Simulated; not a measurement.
# BrI2NLi6, PBEsol with spin-orbit coupling: a self-consistent calculation at fixed positions

Program: an electronic-structure code (development build), plane waves with its own PAW datasets. The cell is strained, with displaced atoms. It was generated, and needn't be a real material.

## Input

Lengths are in Å, energies in eV and positions fractional. Keys for the starting density, mixing and convergence are left out.

```yaml
crystal:
  lattice:
    - [0.032796, 4.671882, 4.65429]
    - [4.525921, 0.022945, 4.66414]
    - [4.536745, 4.692556, 0.012121]
  atoms:
    - { symbol: Br, position: [0.980498, 0.972283, 0.027211] }
    - { symbol: I, position: [0.728076, 0.795477, 0.776573] }
    - { symbol: I, position: [0.253434, 0.217571, 0.24931] }
    - { symbol: "N", position: [0.53267, 0.482668, 0.502998] }
    - { symbol: Li, position: [0.705958, 0.327552, 0.678857] }
    - { symbol: Li, position: [0.676567, 0.3184, 0.296448] }
    - { symbol: Li, position: [0.315455, 0.669271, 0.319572] }
    - { symbol: Li, position: [0.291623, 0.707705, 0.662526] }
    - { symbol: Li, position: [0.710093, 0.691025, 0.317278] }
    - { symbol: Li, position: [0.310127, 0.353477, 0.65137] }
kpoints:
  mp_grid: { grid: [4, 4, 4], shift: [0.5, 0.0, 0.5] }
magnetization:
  noncollinear: true
  spin_orbit: true
scf:
  occupations: { method: cold, width: 0.0332 }
hamiltonian:
  pseudopotentials: { kind: paw_fr }
  xc: pbesol
basis:
  ecutwfc: 420
```

## Result

- Free energy: -19211.6781 eV per cell, -1921.1678 eV per atom (its zero depends on the PAW datasets)
- Energy extrapolated to zero smearing: -19211.6781 eV per cell
- Valence electrons: 64
- k-points at the start of the run: 32
- Spin: spinor wavefunctions, with every site's spin moment under 0.01 μB

Electrons near each atom are the smooth valence density's integral over a sphere (radii in Å: Br 1.40, I 1.40, N 1.02, Li 1.40). The spheres may overlap, only waves up to 11 Å⁻¹ are summed, and the values aren't ionic charges.

| Atom | Electrons |
|---|---|
| Br 1 | 6.09 |
| I 2 | 15.10 |
| I 3 | 15.10 |
| N 4 | 5.07 |
| Li 5 | 3.65 |
| Li 6 | 3.47 |
| Li 7 | 3.09 |
| Li 8 | 3.31 |
| Li 9 | 3.27 |
| Li 10 | 3.59 |

Long-wave Fourier components of the smooth valence density, as its integral over the cell times exp(-iG·r), in electrons:

| h k l | d, Å | Re | Im |
|---|---|---|---|
| 1 1 1 | 5.351 | -11.3 | 1.68 |
| 0 0 1 | 5.332 | -3.51 | -1.54 |
| 0 1 0 | 5.315 | 1.12 | 0.58 |
| 1 0 0 | 5.300 | -6.49 | 1.61 |
| 1 0 1 | 4.671 | -11.7 | 0.69 |
| 1 1 0 | 4.653 | -11.1 | 0.97 |
| 0 1 1 | 4.515 | -9.69 | 3.24 |
| 2 1 1 | 3.297 | 26.4 | 1.28 |
| 0 1 -1 | 3.296 | 28.4 | 2.21 |
| 1 1 2 | 3.262 | 26.1 | -4.25 |
| 1 2 1 | 3.248 | 24.6 | -0.73 |
| 1 0 -1 | 3.232 | 26.7 | 3.42 |
| 1 -1 0 | 3.231 | 25.8 | 0.58 |
| 2 1 2 | 2.816 | 5.29 | -0.02 |

This state isn't known to be the ground state.
